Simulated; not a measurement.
# Ca2W2I2, PBE: a self-consistent calculation at fixed positions

Program: an electronic-structure code (development build), plane waves with its own PAW datasets. The cell is a known structure type with other elements put in, at an estimated volume. It was generated, and needn't be a real material.

## Input

Lengths are in Å, energies in eV and positions fractional. Keys for the starting density, mixing and convergence are left out.

```yaml
crystal:
  lattice:
    - [4.224818, 0.0, 0.0]
    - [0.0, 4.224818, 0.0]
    - [0.0, 0.0, 9.278826]
  atoms:
    - { symbol: Ca, position: [0.0, 0.5, 0.16] }
    - { symbol: Ca, position: [0.5, 0.0, 0.84] }
    - { symbol: W, position: [0.0, 0.0, 0.0] }
    - { symbol: W, position: [0.5, 0.5, 0.0] }
    - { symbol: I, position: [0.0, 0.5, 0.675] }
    - { symbol: I, position: [0.5, 0.0, 0.325] }
kpoints:
  mp_grid: { grid: [4, 4, 2], shift: [0.0, 0.0, 0.5] }
magnetization:
  spin_polarized: false
scf:
  occupations: { method: fermi_dirac }
  lower_state_search: "off"
hamiltonian:
  pseudopotentials: { kind: paw }
  xc: pbe
basis:
  ecutwfc: 420
```

## Result

- Free energy: -39420.4578 eV per cell, -6570.0763 eV per atom (its zero depends on the PAW datasets)
- Energy extrapolated to zero smearing: -39420.2901 eV per cell
- Valence electrons: 82
- k-points at the start of the run: 6
- Spin: not polarised

Electrons near each atom are the smooth valence density's integral over a sphere (radii in Å: Ca 1.40, W 1.40, I 1.40). The spheres may overlap, only waves up to 11 Å⁻¹ are summed, and the values aren't ionic charges.

| Atom | Electrons |
|---|---|
| Ca 1 | 9.11 |
| Ca 2 | 9.11 |
| W 3 | 12.54 |
| W 4 | 12.54 |
| I 5 | 15.04 |
| I 6 | 15.04 |

Long-wave Fourier components of the smooth valence density, as its integral over the cell times exp(-iG·r), in electrons:

| h k l | d, Å | Re | Im |
|---|---|---|---|
| 0 0 1 | 9.279 | 21.4 | 0.00 |
| 0 0 2 | 4.639 | -0.93 | 0.00 |
| 0 1 1 | 3.845 | 0.00 | -10.2 |
| 0 1 -1 | 3.845 | 0.00 | 10.2 |
| 1 0 1 | 3.845 | 0.00 | 10.2 |
| 1 0 -1 | 3.845 | 0.00 | -10.2 |
| 0 1 2 | 3.124 | 0.00 | 27.6 |
| 0 1 -2 | 3.124 | 0.00 | -27.6 |
| 1 0 2 | 3.124 | 0.00 | -27.6 |
| 1 0 -2 | 3.124 | 0.00 | 27.6 |
| 0 0 3 | 3.093 | 24.2 | 0.00 |
| 1 1 0 | 2.987 | -16.8 | 0.00 |
| 1 -1 0 | 2.987 | -16.8 | 0.00 |
| 1 1 1 | 2.844 | 16.6 | 0.00 |

This state isn't known to be the ground state.
